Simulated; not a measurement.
# MgCl2, r2SCAN: a self-consistent calculation at fixed positions

Program: an electronic-structure code (development build), plane waves with its own PAW datasets. The cell is a known structure type with other elements put in, at an estimated volume. It was generated, and needn't be a real material.

## Input

Lengths are in Å, energies in eV and positions fractional. Keys for the starting density, mixing and convergence are left out.

```yaml
crystal:
  lattice:
    - [3.646029, 0.0, 0.0]
    - [-1.823014, 3.157557, 0.0]
    - [0.0, 0.0, 5.990588]
  atoms:
    - { symbol: Mg, position: [0.0, 0.0, 0.0] }
    - { symbol: Cl, position: [0.33333, 0.66667, 0.25] }
    - { symbol: Cl, position: [0.66667, 0.33333, 0.75] }
kpoints:
  mp_grid: { grid: [6, 6, 3], shift: [0.0, 0.0, 0.5] }
magnetization:
  spin_polarized: false
scf:
  occupations: { method: fermi_dirac }
  lower_state_search: "off"
hamiltonian:
  pseudopotentials: { kind: paw }
  xc: r2scan
basis:
  ecutwfc: 500
```

## Result

- Free energy: -4099.8019 eV per cell, -1366.6006 eV per atom (its zero depends on the PAW datasets)
- Energy extrapolated to zero smearing: -4099.8019 eV per cell
- Valence electrons: 24
- k-points at the start of the run: 17
- Spin: not polarised

Electrons near each atom are the smooth valence density's integral over a sphere (radii in Å: Mg 1.40, Cl 1.28). The spheres may overlap, only waves up to 11 Å⁻¹ are summed, and the values aren't ionic charges.

| Atom | Electrons |
|---|---|
| Mg 1 | 8.83 |
| Cl 2 | 6.25 |
| Cl 3 | 6.25 |

Long-wave Fourier components of the smooth valence density, as its integral over the cell times exp(-iG·r), in electrons:

| h k l | d, Å | Re | Im |
|---|---|---|---|
| 0 0 1 | 5.991 | 8.72 | 0.00 |
| 1 0 0 | 3.158 | 3.38 | 0.00 |
| 0 1 0 | 3.158 | 3.38 | 0.00 |
| 1 -1 0 | 3.158 | 3.38 | 0.00 |
| 1 0 1 | 2.793 | 1.30 | 0.00 |
| 1 0 -1 | 2.793 | 12.2 | 0.00 |
| 0 1 1 | 2.793 | 12.2 | 0.00 |
| 0 1 -1 | 2.793 | 1.30 | 0.00 |
| 1 -1 1 | 2.793 | 12.2 | 0.00 |
| 1 -1 -1 | 2.793 | 1.30 | 0.00 |
| 1 0 2 | 2.173 | 7.73 | 0.00 |
| 1 0 -2 | 2.173 | 8.00 | 0.00 |
| 0 1 2 | 2.173 | 8.00 | 0.00 |
| 0 1 -2 | 2.173 | 7.73 | 0.00 |

This state isn't known to be the ground state.
